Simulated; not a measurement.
# SiI4, HSE06: a self-consistent calculation at fixed positions

Program: an electronic-structure code (development build), plane waves with its own PAW datasets. The cell is a known structure type with other elements put in, then strained and with its atoms displaced. It was generated, and needn't be a real material.

## Input

Lengths are in Å, energies in eV and positions fractional. Keys for the starting density, mixing and convergence are left out.

```yaml
crystal:
  lattice:
    - [-4.009546, 3.945062, 3.865849]
    - [3.958263, -4.152082, 4.021587]
    - [3.998623, 4.14116, -4.07287]
  atoms:
    - { symbol: Si, position: [0.978519, 0.018262, 0.960115] }
    - { symbol: I, position: [0.285485, 0.307514, 0.326025] }
    - { symbol: I, position: [0.632992, 0.014647, 0.980432] }
    - { symbol: I, position: [0.004824, 0.981081, 0.669918] }
    - { symbol: I, position: [0.020773, 0.62086, 0.959376] }
kpoints:
  mp_grid: { grid: [2, 2, 2], shift: [0, 0, 0] }
magnetization:
  spin_polarized: false
scf:
  occupations: { method: fermi_dirac }
hamiltonian:
  pseudopotentials: { kind: paw }
  xc: hse06
basis:
  ecutwfc: 420
```

## Result

The hybrid ran on the mesh above. Its free energy and density were then corrected to a 4×3×3 mesh, by adding the change that a PBE run showed between the two meshes.

- Free energy: -30706.0656 eV per cell, -6141.2131 eV per atom (its zero depends on the PAW datasets)
- Valence electrons: 72
- k-points at the start of the run: 8
- Spin: not polarised

Electrons near each atom are the smooth valence density's integral over a sphere (radii in Å: Si 1.40, I 1.40). The spheres may overlap, only waves up to 11 Å⁻¹ are summed, and the values aren't ionic charges.

| Atom | Electrons |
|---|---|
| Si 1 | 4.19 |
| I 2 | 15.26 |
| I 3 | 15.15 |
| I 4 | 15.40 |
| I 5 | 15.06 |

Long-wave Fourier components of the smooth valence density, as its integral over the cell times exp(-iG·r), in electrons:

| h k l | d, Å | Re | Im |
|---|---|---|---|
| 0 1 -1 | 5.792 | 17.9 | -3.32 |
| 1 -1 0 | 5.678 | 8.54 | 1.74 |
| 0 0 1 | 5.659 | 17.4 | 5.83 |
| 1 0 -1 | 5.635 | 14.4 | -2.68 |
| 0 1 0 | 5.562 | 15.4 | -3.37 |
| 1 0 0 | 5.500 | 18.3 | -5.23 |
| 1 -1 1 | 4.039 | -24.7 | -1.69 |
| 1 -1 -1 | 3.978 | -32.2 | 5.17 |
| 1 1 -1 | 3.939 | -15.6 | -1.97 |
| 0 1 -2 | 3.338 | -5.02 | 23.8 |
| 1 -2 1 | 3.330 | -0.81 | 28.4 |
| 1 1 -2 | 3.305 | -1.46 | 32.8 |
| 1 0 -2 | 3.291 | -8.13 | 20.3 |
| 0 2 -1 | 3.279 | 3.77 | -35.6 |

This state isn't known to be the ground state.
